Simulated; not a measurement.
# Cu2Sr4O6, r2SCAN: a self-consistent calculation at fixed positions

Program: an electronic-structure code (development build), plane waves with its own PAW datasets. The cell is a known structure type with other elements put in, at an estimated volume. It was generated, and needn't be a real material.

## Input

Lengths are in Å, energies in eV and positions fractional. Keys for the starting density, mixing and convergence are left out.

```yaml
crystal:
  lattice:
    - [0.0, 3.92956062, 0.0]
    - [6.97496602, 0.0, 0.0]
    - [1.74374101, 1.96478081, -6.33582719]
  atoms:
    - { symbol: Cu, position: [0.5, 0.0, 0.0] }
    - { symbol: Cu, position: [0.5, 0.5, 0.0] }
    - { symbol: Sr, position: [0.14752, 0.32376, 0.70496] }
    - { symbol: Sr, position: [0.14752, 0.82376, 0.70496] }
    - { symbol: Sr, position: [0.85248, 0.17624, 0.29504] }
    - { symbol: Sr, position: [0.85248, 0.67624, 0.29504] }
    - { symbol: O, position: [0.34021, 0.420105, 0.31958] }
    - { symbol: O, position: [0.34021, 0.920105, 0.31958] }
    - { symbol: O, position: [0.65979, 0.079895, 0.68042] }
    - { symbol: O, position: [0.65979, 0.579895, 0.68042] }
    - { symbol: O, position: [0.0, 0.0, 0.0] }
    - { symbol: O, position: [0.0, 0.5, 0.0] }
kpoints:
  mp_grid: { grid: [5, 3, 3], shift: [0.5, 0.5, 0.0] }
magnetization:
  spin_polarized: true
scf:
  occupations: { method: methfessel_paxton, width: 0.1839 }
hamiltonian:
  pseudopotentials: { kind: paw }
  xc: r2scan
basis:
  ecutwfc: 500
```

## Result

- Free energy: -30906.3620 eV per cell, -2575.5302 eV per atom (its zero depends on the PAW datasets)
- Energy extrapolated to zero smearing: -30906.3584 eV per cell
- Valence electrons: 114
- k-points at the start of the run: 23
- Spin: collinear
- Total spin moment of the cell: about 0.4 μB

Electrons near each atom are the smooth valence density's integral over a sphere (radii in Å: Cu 1.40, Sr 1.40, O 0.95). The spheres may overlap, only waves up to 11 Å⁻¹ are summed, and the values aren't ionic charges. The spin moments are the program's own, from other spheres that don't overlap.

| Atom | Electrons | Spin moment, μB |
|---|---|---|
| Cu 1 | 18.91 | 0.13 |
| Cu 2 | 18.91 | 0.13 |
| Sr 3 | 8.14 | 0.00 |
| Sr 4 | 8.14 | 0.00 |
| Sr 5 | 8.14 | 0.00 |
| Sr 6 | 8.14 | 0.00 |
| O 7 | 5.66 | 0.03 |
| O 8 | 5.66 | 0.03 |
| O 9 | 5.66 | 0.03 |
| O 10 | 5.66 | 0.03 |
| O 11 | 5.70 | 0.04 |
| O 12 | 5.70 | 0.04 |

Long-wave Fourier components of the smooth valence density, as its integral over the cell times exp(-iG·r), in electrons:

| h k l | d, Å | Re | Im |
|---|---|---|---|
| 0 0 1 | 6.336 | 28.0 | 0.00 |
| 1 0 0 | 3.753 | -18.1 | 0.00 |
| 1 0 1 | 3.753 | -18.1 | 0.00 |
| 0 2 0 | 3.362 | 37.9 | 0.00 |
| 0 2 1 | 3.362 | 37.9 | 0.00 |
| 0 0 2 | 3.168 | 9.87 | 0.00 |
| 1 0 2 | 2.877 | -18.4 | 0.00 |
| 1 0 -1 | 2.877 | -18.4 | 0.00 |
| 0 2 -1 | 2.689 | 34.4 | 0.00 |
| 0 2 2 | 2.689 | 34.4 | 0.00 |
| 1 2 1 | 2.608 | -50.8 | 0.00 |
| 1 -2 0 | 2.608 | -50.8 | 0.00 |
| 1 2 0 | 2.412 | -7.95 | 0.00 |
| 1 -2 1 | 2.412 | -7.95 | 0.00 |

This state isn't known to be the ground state.
